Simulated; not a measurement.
# F6HgSn, a composed functional: a self-consistent calculation at fixed positions

Program: an electronic-structure code (development build), plane waves with its own PAW datasets. The cell is a known structure type with other elements put in, then strained and with its atoms displaced. It was generated, and needn't be a real material.

## Input

Lengths are in Å, energies in eV and positions fractional. Keys for the starting density, mixing and convergence are left out.

```yaml
crystal:
  lattice:
    - [5.543773, 0.001752, -0.002483]
    - [-2.770369, 4.792846, 0.005116]
    - [-0.003242, -3.191793, 4.984125]
  atoms:
    - { symbol: F, position: [0.416123, 0.213141, 0.22915] }
    - { symbol: F, position: [0.994878, 0.426024, 0.235285] }
    - { symbol: F, position: [0.762181, 0.819324, 0.279957] }
    - { symbol: F, position: [0.590007, 0.73387, 0.731215] }
    - { symbol: F, position: [0.004832, 0.551996, 0.721599] }
    - { symbol: F, position: [0.152357, 0.148883, 0.724447] }
    - { symbol: Hg, position: [0.552479, 0.977355, 0.487157] }
    - { symbol: Sn, position: [0.971212, 0.031544, 0.029403] }
kpoints:
  mp_grid: { grid: [4, 5, 4], shift: [0.5, 0.0, 0.0] }
magnetization:
  spin_polarized: false
scf:
  occupations: { method: fermi_dirac }
  lower_state_search: "off"
hamiltonian:
  pseudopotentials: { kind: paw }
  xc: { exchange: r2scan, correlation: pbe }
basis:
  ecutwfc: 500
```

## Result

- Free energy: -24719.6178 eV per cell, -3089.9522 eV per atom (its zero depends on the PAW datasets)
- Energy extrapolated to zero smearing: -24719.6178 eV per cell
- Valence electrons: 76
- k-points at the start of the run: 40
- Spin: not polarised

Electrons near each atom are the smooth valence density's integral over a sphere (radii in Å: F 0.96, Hg 1.40, Sn 1.40). The spheres may overlap, only waves up to 11 Å⁻¹ are summed, and the values aren't ionic charges.

| Atom | Electrons |
|---|---|
| F 1 | 6.64 |
| F 2 | 6.75 |
| F 3 | 6.76 |
| F 4 | 6.70 |
| F 5 | 6.62 |
| F 6 | 6.64 |
| Hg 7 | 18.38 |
| Sn 8 | 12.12 |

Long-wave Fourier components of the smooth valence density, as its integral over the cell times exp(-iG·r), in electrons:

| h k l | d, Å | Re | Im |
|---|---|---|---|
| 0 0 1 | 4.987 | -8.52 | -3.10 |
| 1 0 0 | 4.571 | 1.23 | 8.21 |
| 1 -1 0 | 4.571 | 1.72 | 12.7 |
| 0 1 -1 | 4.563 | 0.84 | -2.27 |
| 1 0 -1 | 4.040 | 16.3 | -6.95 |
| 0 1 0 | 4.039 | 19.9 | 0.14 |
| 1 -1 1 | 4.036 | 17.4 | -2.76 |
| 1 -1 -1 | 2.952 | 19.2 | -5.24 |
| 1 0 1 | 2.950 | 23.0 | -1.29 |
| 0 1 -2 | 2.946 | 26.9 | -1.03 |
| 2 -1 0 | 2.772 | -2.78 | -1.26 |
| 1 1 -1 | 2.769 | 8.47 | -4.90 |
| 1 -2 1 | 2.768 | 4.68 | -4.49 |
| 0 1 1 | 2.540 | -9.47 | -7.89 |

This state isn't known to be the ground state.
